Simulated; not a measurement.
# In2Li4Au2, r2SCAN: a self-consistent calculation at fixed positions

Program: an electronic-structure code (development build), plane waves with its own PAW datasets. The cell is a slab in vacuum. It was generated, and needn't be a real material.

## Input

Lengths are in Å, energies in eV and positions fractional. Keys for the starting density, mixing and convergence are left out.

```yaml
crystal:
  lattice:
    - [6.539416, 0.0, 0.0]
    - [-0.097606, 4.616036, 0.0]
    - [0.0, 0.0, 19.44184408]
  atoms:
    - { symbol: In, position: [0.258397, 0.23078, 0.43720133] }
    - { symbol: In, position: [0.742784, 0.75322, 0.55545015] }
    - { symbol: Li, position: [0.508258, 0.748904, 0.43833154] }
    - { symbol: Li, position: [0.001918, 0.231895, 0.55963995] }
    - { symbol: Au, position: [0.001528, 0.765974, 0.43944364] }
    - { symbol: Au, position: [0.513484, 0.262009, 0.56279868] }
    - { symbol: Li, position: [0.734386, 0.25332, 0.43832033] }
    - { symbol: Li, position: [0.255433, 0.735638, 0.55903562] }
kpoints:
  mp_grid: { grid: [3, 4, 1], shift: [0.5, 0.0, 0.0] }
magnetization:
  spin_polarized: false
scf:
  occupations: { method: fermi_dirac }
  lower_state_search: "off"
hamiltonian:
  pseudopotentials: { kind: paw }
  xc: r2scan
efield:
  axis: 3
  dipole_correction: true
  amplitude: -0.231
basis:
  ecutwfc: 500
```

## Result

- Free energy: -38371.9676 eV per cell, -4796.4959 eV per atom (its zero depends on the PAW datasets)
- Energy extrapolated to zero smearing: -38371.8820 eV per cell
- Valence electrons: 76
- k-points at the start of the run: 7
- Spin: not polarised

Electrons near each atom are the smooth valence density's integral over a sphere (radii in Å: In 1.40, Li 1.40, Au 1.40). The spheres may overlap, only waves up to 11 Å⁻¹ are summed, and the values aren't ionic charges.

| Atom | Electrons |
|---|---|
| In 1 | 11.44 |
| In 2 | 11.50 |
| Li 3 | 2.59 |
| Li 4 | 2.53 |
| Au 5 | 17.82 |
| Au 6 | 17.84 |
| Li 7 | 2.55 |
| Li 8 | 2.54 |

Long-wave Fourier components of the smooth valence density, as its integral over the cell times exp(-iG·r), in electrons:

| h k l | d, Å | Re | Im |
|---|---|---|---|
| 0 0 1 | 19.442 | -69.5 | -0.32 |
| 0 0 2 | 9.721 | 51.9 | 0.52 |
| 1 0 0 | 6.538 | -1.41 | 1.40 |
| 0 0 3 | 6.481 | -27.9 | -0.49 |
| 1 0 1 | 6.197 | -5.70 | -12.3 |
| 1 0 -1 | 6.197 | 8.08 | 9.38 |
| 1 0 2 | 5.425 | 11.7 | 20.9 |
| 1 0 -2 | 5.425 | -12.9 | -17.8 |
| 0 0 4 | 4.861 | 3.08 | 0.21 |
| 0 1 0 | 4.616 | 1.80 | 0.10 |
| 1 0 3 | 4.603 | -15.2 | -25.4 |
| 1 0 -3 | 4.603 | 14.9 | 22.2 |
| 0 1 1 | 4.491 | 2.66 | -1.68 |
| 0 1 -1 | 4.491 | -5.95 | 1.02 |

This state isn't known to be the ground state.
